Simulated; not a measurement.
# H4K2B2, PBE: a self-consistent calculation at fixed positions

Program: an electronic-structure code (development build), plane waves with its own PAW datasets. The cell is a known structure type with other elements put in, then strained and with its atoms displaced. It was generated, and needn't be a real material.

## Input

Lengths are in Å, energies in eV and positions fractional. Keys for the starting density, mixing and convergence are left out.

```yaml
crystal:
  lattice:
    - [4.635569, -0.077392, -0.074386]
    - [-0.065882, 3.881581, 0.038264]
    - [-0.73609, 0.071293, 6.546922]
  atoms:
    - { symbol: H, position: [0.289076, 0.042253, 0.880531] }
    - { symbol: H, position: [0.722425, 0.53364, 0.119471] }
    - { symbol: H, position: [0.724819, 0.94728, 0.125594] }
    - { symbol: H, position: [0.292467, 0.460517, 0.884079] }
    - { symbol: K, position: [0.230569, 0.256149, 0.300034] }
    - { symbol: K, position: [0.766842, 0.748525, 0.700516] }
    - { symbol: B, position: [0.304636, 0.283055, 0.781418] }
    - { symbol: B, position: [0.706967, 0.747402, 0.214161] }
kpoints:
  mp_grid: { grid: [4, 5, 3], shift: [0.5, 0.0, 0.5] }
magnetization:
  spin_polarized: false
scf:
  occupations: { method: fermi_dirac }
  lower_state_search: "off"
hamiltonian:
  pseudopotentials: { kind: paw }
  xc: pbe
basis:
  ecutwfc: 420
```

## Result

- Free energy: -3444.6810 eV per cell, -430.5851 eV per atom (its zero depends on the PAW datasets)
- Energy extrapolated to zero smearing: -3444.6413 eV per cell
- Valence electrons: 28
- k-points at the start of the run: 30
- Spin: not polarised

Electrons near each atom are the smooth valence density's integral over a sphere (radii in Å: H 0.66, K 1.40, B 1.15). The spheres may overlap, only waves up to 11 Å⁻¹ are summed, and the values aren't ionic charges.

| Atom | Electrons |
|---|---|
| H 1 | 0.85 |
| H 2 | 0.92 |
| H 3 | 1.01 |
| H 4 | 0.99 |
| K 5 | 7.86 |
| K 6 | 7.86 |
| B 7 | 3.23 |
| B 8 | 3.33 |

Long-wave Fourier components of the smooth valence density, as its integral over the cell times exp(-iG·r), in electrons:

| h k l | d, Å | Re | Im |
|---|---|---|---|
| 0 0 1 | 6.533 | -1.11 | -0.02 |
| 1 0 0 | 4.596 | -0.69 | 0.09 |
| 1 0 -1 | 4.007 | 4.53 | 0.40 |
| 0 1 0 | 3.880 | -0.77 | 0.08 |
| 1 0 1 | 3.553 | -6.28 | -0.24 |
| 0 1 1 | 3.363 | -6.95 | -0.07 |
| 0 1 -1 | 3.309 | 6.91 | 0.23 |
| 0 0 2 | 3.267 | -11.4 | -0.07 |
| 1 -1 0 | 3.011 | 13.7 | 0.37 |
| 1 1 0 | 2.920 | -13.1 | 0.44 |
| 1 -1 -1 | 2.842 | -3.81 | -0.11 |
| 1 0 -2 | 2.839 | -9.26 | -0.02 |
| 1 1 -1 | 2.735 | 3.81 | -0.12 |
| 1 -1 1 | 2.639 | 0.00 | -0.03 |

This state isn't known to be the ground state.
